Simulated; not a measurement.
# PtCoF6, r2SCAN +U: a self-consistent calculation at fixed positions

Program: an electronic-structure code (development build), plane waves with its own PAW datasets. The cell is strained, with displaced atoms. It was generated, and needn't be a real material.

## Input

Lengths are in Å, energies in eV and positions fractional. Keys for the starting density, mixing and convergence are left out.

```yaml
crystal:
  lattice:
    - [4.878274, -0.026065, 0.128072]
    - [-2.461711, 4.163867, -0.130777]
    - [0.13296, -2.838171, 4.613749]
  atoms:
    - { symbol: Pt, position: [0.99353, 0.984159, 0.990344] }
    - { symbol: Co, position: [0.50201, 0.004616, 0.506692] }
    - { symbol: F, position: [0.234401, 0.891484, 0.754819] }
    - { symbol: F, position: [0.865844, 0.110117, 0.749128] }
    - { symbol: F, position: [0.620741, 0.488226, 0.742889] }
    - { symbol: F, position: [0.769635, 0.128396, 0.237826] }
    - { symbol: F, position: [0.119053, 0.888593, 0.2663] }
    - { symbol: F, position: [0.366742, 0.511505, 0.248187] }
kpoints:
  mp_grid: { grid: [5, 5, 4], shift: [0.5, 0.5, 0.5] }
magnetization:
  spin_polarized: false
scf:
  occupations: { method: fermi_dirac }
  lower_state_search: "off"
hamiltonian:
  pseudopotentials: { kind: paw }
  xc: r2scan
  hubbard:
    projectors: all-electron-ortho-atomic
    sites: [{ species: Co, l: d, u_eff: 6.82 }]
basis:
  ecutwfc: 500
```

## Result

- Free energy: -22518.2489 eV per cell, -2814.7811 eV per atom (its zero depends on the PAW datasets)
- Energy extrapolated to zero smearing: -22518.2089 eV per cell
- Valence electrons: 77
- k-points at the start of the run: 50
- Spin: not polarised

Electrons near each atom are the smooth valence density's integral over a sphere (radii in Å: Pt 1.40, Co 1.39, F 0.96). The spheres may overlap, only waves up to 11 Å⁻¹ are summed, and the values aren't ionic charges.

| Atom | Electrons |
|---|---|
| Pt 1 | 18.40 |
| Co 2 | 17.46 |
| F 3 | 6.95 |
| F 4 | 6.78 |
| F 5 | 6.87 |
| F 6 | 6.88 |
| F 7 | 6.75 |
| F 8 | 6.82 |

Eigenvalues of the Hubbard occupation matrices (for one spin):

- Co 2 3d: 0.14 0.47 1.00 1.00 1.00

Long-wave Fourier components of the smooth valence density, as the integral over the cell of the density times exp(-iG·r), in electrons:

| h k l | d, Å | Re | Im |
|---|---|---|---|
| 0 0 1 | 4.563 | -0.78 | 1.44 |
| 1 0 0 | 4.034 | 0.52 | 0.75 |
| 0 1 -1 | 4.006 | -1.23 | -0.85 |
| 1 -1 0 | 3.965 | 0.65 | -0.99 |
| 1 -1 1 | 3.693 | 31.9 | 0.99 |
| 1 0 -1 | 3.526 | 30.0 | 1.43 |
| 0 1 0 | 3.500 | 31.0 | 0.30 |
| 1 0 1 | 2.687 | 16.5 | -0.03 |
| 0 1 -2 | 2.681 | 17.6 | -0.11 |
| 1 -1 -1 | 2.582 | 14.3 | 0.18 |
| 2 -1 0 | 2.437 | 6.00 | -0.91 |
| 1 -2 1 | 2.416 | 5.72 | -1.06 |
| 1 1 -1 | 2.396 | 7.67 | 1.21 |
| 1 -1 2 | 2.363 | -2.19 | 1.27 |

This state isn't known to be the ground state. Spin polarisation was switched off, and a magnetic state may lie much lower.
